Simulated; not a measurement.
# Se2Cr, r2SCAN: a self-consistent calculation at fixed positions

Program: an electronic-structure code (development build), plane waves with its own PAW datasets. The cell is strained, with displaced atoms. It was generated, and needn't be a real material.

## Input

Lengths are in Å, energies in eV and positions fractional. Keys for the starting density, mixing and convergence are left out.

```yaml
crystal:
  lattice:
    - [3.032961, 1.76686, -0.002402]
    - [3.036493, -1.772905, 0.00403]
    - [1.02323, 0.01936, -11.200263]
  atoms:
    - { symbol: Se, position: [0.297876, 0.321647, 0.116802] }
    - { symbol: Se, position: [0.584674, 0.757628, 0.86972] }
    - { symbol: Cr, position: [0.037111, 0.994031, 0.995962] }
kpoints:
  mp_grid: { grid: [6, 6, 2], shift: [0.5, 0.0, 0.0] }
magnetization:
  spin_polarized: false
scf:
  occupations: { method: gaussian, width: 0.0648 }
  lower_state_search: "off"
hamiltonian:
  pseudopotentials: { kind: paw }
  xc: r2scan
basis:
  ecutwfc: 500
```

## Result

- Free energy: -14339.0995 eV per cell, -4779.6998 eV per atom (its zero depends on the PAW datasets)
- Energy extrapolated to zero smearing: -14339.0973 eV per cell
- Valence electrons: 46
- k-points at the start of the run: 36
- Spin: not polarised

Electrons near each atom are the smooth valence density's integral over a sphere (radii in Å: Se 1.40, Cr 1.40). The spheres may overlap, only waves up to 11 Å⁻¹ are summed, and the values aren't ionic charges.

| Atom | Electrons |
|---|---|
| Se 1 | 15.12 |
| Se 2 | 15.16 |
| Cr 3 | 13.70 |

Long-wave Fourier components of the smooth valence density, as the integral over the cell of the density times exp(-iG·r), in electrons:

| h k l | d, Å | Re | Im |
|---|---|---|---|
| 0 0 1 | 11.200 | 35.5 | 1.27 |
| 0 0 2 | 5.600 | 12.7 | 0.65 |
| 0 0 3 | 3.733 | -6.15 | -1.33 |
| 0 1 0 | 3.058 | 5.21 | 1.46 |
| 1 0 0 | 3.051 | -3.53 | -7.22 |
| 1 1 0 | 3.022 | -4.77 | -3.55 |
| 1 1 1 | 2.987 | 10.8 | -1.35 |
| 0 1 1 | 2.982 | -8.30 | 4.31 |
| 1 0 1 | 2.981 | -10.6 | -10.6 |
| 0 1 -1 | 2.918 | 20.3 | -3.20 |
| 1 0 -1 | 2.908 | 11.0 | -1.73 |
| 1 1 -1 | 2.853 | -12.1 | -3.66 |
| 0 0 4 | 2.800 | -11.6 | -2.58 |
| 1 1 2 | 2.767 | 23.9 | 1.84 |

This state isn't known to be the ground state. Spin polarisation was switched off, and a magnetic state may lie much lower.
